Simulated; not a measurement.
# Pb4O2F2Cl2, a composed functional: a self-consistent calculation at fixed positions

Program: an electronic-structure code (development build), plane waves with its own PAW datasets. The cell is strained, with displaced atoms. It was generated, and needn't be a real material.

## Input

Lengths are in Å, energies in eV and positions fractional. Keys for the starting density, mixing and convergence are left out.

```yaml
crystal:
  lattice:
    - [-5.548276, 0.021442, -0.024847]
    - [0.02146, -5.549941, -0.045084]
    - [0.016499, 2.824334, 6.108029]
  atoms:
    - { symbol: Pb, position: [0.76753, 0.890425, 0.283146] }
    - { symbol: Pb, position: [0.20778, 0.405729, 0.280624] }
    - { symbol: Pb, position: [0.773237, 0.575208, 0.694755] }
    - { symbol: Pb, position: [0.209739, 0.107153, 0.697132] }
    - { symbol: O, position: [0.975798, 0.223991, 0.466729] }
    - { symbol: O, position: [0.981085, 0.700206, 0.51331] }
    - { symbol: F, position: [0.515797, 0.260268, 0.513566] }
    - { symbol: F, position: [0.492565, 0.702168, 0.482118] }
    - { symbol: Cl, position: [0.783709, 0.27845, 0.006962] }
    - { symbol: Cl, position: [0.193637, 0.765803, 0.02708] }
kpoints:
  mp_grid: { grid: [2, 3, 2], shift: [0, 0, 0] }
magnetization:
  spin_polarized: false
scf:
  occupations: { method: fermi_dirac }
hamiltonian:
  pseudopotentials: { kind: paw }
  xc: { exchange: pbesol, correlation: pbesol, exx: { coeff: 0.052 } }
basis:
  ecutwfc: 420
```

## Result

The hybrid ran on the mesh above. Its free energy and density were then corrected to a 3×4×3 mesh, by adding the change that a PBEsol run showed between the two meshes.

- Free energy: -51906.7008 eV per cell, -5190.6701 eV per atom (its zero depends on the PAW datasets)
- Valence electrons: 96
- k-points at the start of the run: 8
- Spin: not polarised

Electrons near each atom are the smooth valence density's integral over a sphere (radii in Å: Pb 1.40, O 0.95, F 0.96, Cl 1.28). The spheres may overlap, only waves up to 11 Å⁻¹ are summed, and the values aren't ionic charges.

| Atom | Electrons |
|---|---|
| Pb 1 | 12.02 |
| Pb 2 | 12.04 |
| Pb 3 | 12.23 |
| Pb 4 | 11.86 |
| O 5 | 5.74 |
| O 6 | 5.74 |
| F 7 | 6.73 |
| F 8 | 6.71 |
| Cl 9 | 6.21 |
| Cl 10 | 6.20 |

Long-wave Fourier components of the smooth valence density, as its integral over the cell times exp(-iG·r), in electrons:

| h k l | d, Å | Re | Im |
|---|---|---|---|
| 0 0 1 | 6.085 | -24.7 | -3.04 |
| 1 0 0 | 5.548 | 9.75 | 2.73 |
| 0 1 -1 | 5.080 | 0.33 | 1.28 |
| 0 1 0 | 5.018 | -5.42 | -1.30 |
| 1 0 -1 | 4.118 | 3.30 | -1.13 |
| 1 0 1 | 4.081 | 2.23 | -2.53 |
| 1 -1 1 | 3.753 | 16.0 | 1.06 |
| 1 -1 0 | 3.742 | 11.4 | -1.08 |
| 1 1 -1 | 3.740 | -14.2 | 0.09 |
| 1 1 0 | 3.702 | -9.69 | -2.70 |
| 0 1 -2 | 3.300 | -2.24 | -0.56 |
| 0 1 1 | 3.250 | 4.82 | 0.02 |
| 0 0 2 | 3.042 | 0.60 | -3.74 |
| 1 1 -2 | 2.840 | 29.0 | -0.79 |

This state isn't known to be the ground state.
